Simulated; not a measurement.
# TiK2F6, ωPBEh: a self-consistent calculation at fixed positions

Program: an electronic-structure code (development build), plane waves with its own PAW datasets. The cell is a known structure type with other elements put in, at an estimated volume. It was generated, and needn't be a real material.

## Input

Lengths are in Å, energies in eV and positions fractional. Keys for the starting density, mixing and convergence are left out.

```yaml
crystal:
  lattice:
    - [6.130374, 0.0, 0.0]
    - [-3.065187, 5.309063, 0.0]
    - [0.0, 0.0, 4.937452]
  atoms:
    - { symbol: Ti, position: [0.0, 0.0, 0.0] }
    - { symbol: K, position: [0.6667, 0.3333, 0.3072] }
    - { symbol: K, position: [0.3333, 0.6667, 0.6928] }
    - { symbol: F, position: [0.144, 0.856, 0.2083] }
    - { symbol: F, position: [0.144, 0.288, 0.2083] }
    - { symbol: F, position: [0.712, 0.856, 0.2083] }
    - { symbol: F, position: [0.856, 0.144, 0.7917] }
    - { symbol: F, position: [0.288, 0.144, 0.7917] }
    - { symbol: F, position: [0.856, 0.712, 0.7917] }
kpoints:
  mp_grid: { grid: [2, 2, 3], shift: [0, 0, 0] }
magnetization:
  spin_polarized: false
scf:
  occupations: { method: cold, width: 0.0687 }
hamiltonian:
  pseudopotentials: { kind: paw }
  xc: wpbeh
basis:
  ecutwfc: 420
```

## Result

The hybrid ran on the mesh above. Its free energy and density were then corrected to a 4×4×4 mesh, by adding the change that a PBE run showed between the two meshes.

- Free energy: -10442.9824 eV per cell, -1160.3314 eV per atom (its zero depends on the PAW datasets)
- Valence electrons: 72
- k-points at the start of the run: 6
- Spin: not polarised

Electrons near each atom are the smooth valence density's integral over a sphere (radii in Å: Ti 1.40, K 1.40, F 0.96). The spheres may overlap, only waves up to 11 Å⁻¹ are summed, and the values aren't ionic charges.

| Atom | Electrons |
|---|---|
| Ti 1 | 12.76 |
| K 2 | 7.77 |
| K 3 | 7.77 |
| F 4 | 6.77 |
| F 5 | 6.77 |
| F 6 | 6.77 |
| F 7 | 6.77 |
| F 8 | 6.77 |
| F 9 | 6.77 |

Long-wave Fourier components of the smooth valence density, as its integral over the cell times exp(-iG·r), in electrons:

| h k l | d, Å | Re | Im |
|---|---|---|---|
| 0 1 0 | 5.309 | 15.7 | 0.00 |
| 1 0 0 | 5.309 | 15.7 | 0.00 |
| 1 -1 0 | 5.309 | 15.7 | 0.00 |
| 0 0 1 | 4.938 | 14.6 | 0.00 |
| 0 1 1 | 3.615 | 10.6 | 0.00 |
| 0 1 -1 | 3.615 | 15.5 | 0.00 |
| 1 0 1 | 3.615 | 15.5 | 0.00 |
| 1 0 -1 | 3.615 | 10.6 | 0.00 |
| 1 -1 1 | 3.615 | 10.6 | 0.00 |
| 1 -1 -1 | 3.615 | 15.5 | 0.00 |
| 1 1 0 | 3.065 | 8.21 | 0.00 |
| 1 -2 0 | 3.065 | 8.21 | 0.00 |
| 2 -1 0 | 3.065 | 8.21 | 0.00 |
| 0 2 0 | 2.655 | -12.2 | 0.00 |

This state isn't known to be the ground state.
